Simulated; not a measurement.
# N8, r2SCAN0: a self-consistent calculation at fixed positions

Program: an electronic-structure code (development build), plane waves with its own PAW datasets. The cell matches entry 9008571 of the Crystallography Open Database, at 1.000 times its volume per atom.

## Input

Lengths are in Å, energies in eV and positions fractional. Keys for the starting density, mixing and convergence are left out.

```yaml
crystal:
  lattice:
    - [5.644, 0.0, 0.0]
    - [0.0, 5.644, 0.0]
    - [0.0, 0.0, 5.644]
  atoms:
    - { symbol: "N", position: [0.054, 0.054, 0.054] }
    - { symbol: "N", position: [0.446, 0.946, 0.554] }
    - { symbol: "N", position: [0.554, 0.446, 0.946] }
    - { symbol: "N", position: [0.946, 0.554, 0.446] }
    - { symbol: "N", position: [0.946, 0.946, 0.946] }
    - { symbol: "N", position: [0.554, 0.054, 0.446] }
    - { symbol: "N", position: [0.446, 0.554, 0.054] }
    - { symbol: "N", position: [0.054, 0.446, 0.554] }
kpoints:
  mp_grid: { grid: [2, 2, 2], shift: [0, 0, 0] }
magnetization:
  spin_polarized: false
scf:
  occupations: { method: fermi_dirac }
hamiltonian:
  pseudopotentials: { kind: paw }
  xc: r2scan0
basis:
  ecutwfc: 500
```

## Result

The hybrid ran on the mesh above. Its free energy and density were then corrected to a 3×3×3 mesh, by adding the change that an r2SCAN run showed between the two meshes.

- Free energy: -3076.0337 eV per cell, -384.5042 eV per atom (its zero depends on the PAW datasets)
- Valence electrons: 40
- k-points at the start of the run: 4
- Spin: not polarised

Electrons near each atom are the smooth valence density's integral over a sphere (radii in Å: N 1.02). The spheres may overlap, only waves up to 11 Å⁻¹ are summed, and the values aren't ionic charges.

| Atom | Electrons |
|---|---|
| N 1 | 5.71 |
| N 2 | 5.71 |
| N 3 | 5.71 |
| N 4 | 5.71 |
| N 5 | 5.71 |
| N 6 | 5.71 |
| N 7 | 5.71 |
| N 8 | 5.71 |

Long-wave Fourier components of the smooth valence density, as its integral over the cell times exp(-iG·r), in electrons:

| h k l | d, Å | Re | Im |
|---|---|---|---|
| 1 1 1 | 3.259 | 23.0 | 0.00 |
| 1 1 -1 | 3.259 | 23.0 | 0.00 |
| 1 -1 1 | 3.259 | 23.0 | 0.00 |
| 1 -1 -1 | 3.259 | 23.0 | 0.00 |
| 0 0 2 | 2.822 | 18.9 | 0.00 |
| 0 2 0 | 2.822 | 18.9 | 0.00 |
| 2 0 0 | 2.822 | 18.9 | 0.00 |
| 0 2 1 | 2.524 | -4.97 | 0.00 |
| 0 2 -1 | 2.524 | 4.97 | 0.00 |
| 1 0 2 | 2.524 | -4.97 | 0.00 |
| 1 0 -2 | 2.524 | 4.97 | 0.00 |
| 2 1 0 | 2.524 | -4.97 | 0.00 |
| 2 -1 0 | 2.524 | 4.97 | 0.00 |
| 1 1 2 | 2.304 | -4.09 | 0.00 |

This state isn't known to be the ground state.
